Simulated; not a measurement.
# Ru2Ge2Nd, PBE: a self-consistent calculation at fixed positions

Program: an electronic-structure code (development build), plane waves with its own PAW datasets. The cell is strained, with displaced atoms. It was generated, and needn't be a real material.

## Input

Lengths are in Å, energies in eV and positions fractional. Keys for the starting density, mixing and convergence are left out.

```yaml
crystal:
  lattice:
    - [0.117805, 4.334631, -0.063601]
    - [4.243451, 0.117805, -0.049]
    - [2.237604, 2.30017, -5.092917]
  atoms:
    - { symbol: Ru, position: [0.759267, 0.3053, 0.494906] }
    - { symbol: Ru, position: [0.234727, 0.751192, 0.474852] }
    - { symbol: Ge, position: [0.367212, 0.423958, 0.208222] }
    - { symbol: Ge, position: [0.677793, 0.608564, 0.731254] }
    - { symbol: Nd, position: [0.923815, 0.944014, 0.062321] }
kpoints:
  mp_grid: { grid: [5, 5, 4], shift: [0.0, 0.0, 0.5] }
magnetization:
  spin_polarized: false
scf:
  occupations: { method: fermi_dirac }
  lower_state_search: "off"
hamiltonian:
  pseudopotentials: { kind: paw }
  xc: pbe
basis:
  ecutwfc: 420
```

## Result

- Free energy: -27678.0487 eV per cell, -5535.6097 eV per atom (its zero depends on the PAW datasets)
- Energy extrapolated to zero smearing: -27677.7617 eV per cell
- Valence electrons: 74
- k-points at the start of the run: 50
- Spin: not polarised

Electrons near each atom are the smooth valence density's integral over a sphere (radii in Å: Ru 1.40, Ge 1.40, Nd 1.40). The spheres may overlap, only waves up to 11 Å⁻¹ are summed, and the values aren't ionic charges.

| Atom | Electrons |
|---|---|
| Ru 1 | 15.36 |
| Ru 2 | 15.33 |
| Ge 3 | 13.42 |
| Ge 4 | 13.70 |
| Nd 5 | 11.61 |

Long-wave Fourier components of the smooth valence density, as the integral over the cell of the density times exp(-iG·r), in electrons:

| h k l | d, Å | Re | Im |
|---|---|---|---|
| 0 0 1 | 5.034 | -15.1 | -6.16 |
| 1 0 1 | 4.018 | -13.8 | -0.55 |
| 0 1 1 | 3.937 | 0.84 | -1.97 |
| 1 0 0 | 3.936 | -2.71 | 5.79 |
| 0 1 0 | 3.876 | -14.2 | 5.57 |
| 1 1 1 | 3.114 | 6.85 | 3.11 |
| 1 -1 0 | 2.949 | 5.38 | -3.66 |
| 1 1 2 | 2.692 | 24.0 | 1.09 |
| 1 0 2 | 2.689 | 16.4 | 0.93 |
| 0 1 2 | 2.659 | 12.9 | 1.31 |
| 1 0 -1 | 2.616 | 16.4 | -0.43 |
| 1 1 0 | 2.606 | 19.8 | 1.27 |
| 0 1 -1 | 2.604 | 13.9 | 0.64 |
| 1 -1 1 | 2.549 | 28.3 | 4.58 |

This state isn't known to be the ground state. Spin polarisation was switched off, and a magnetic state may lie much lower.
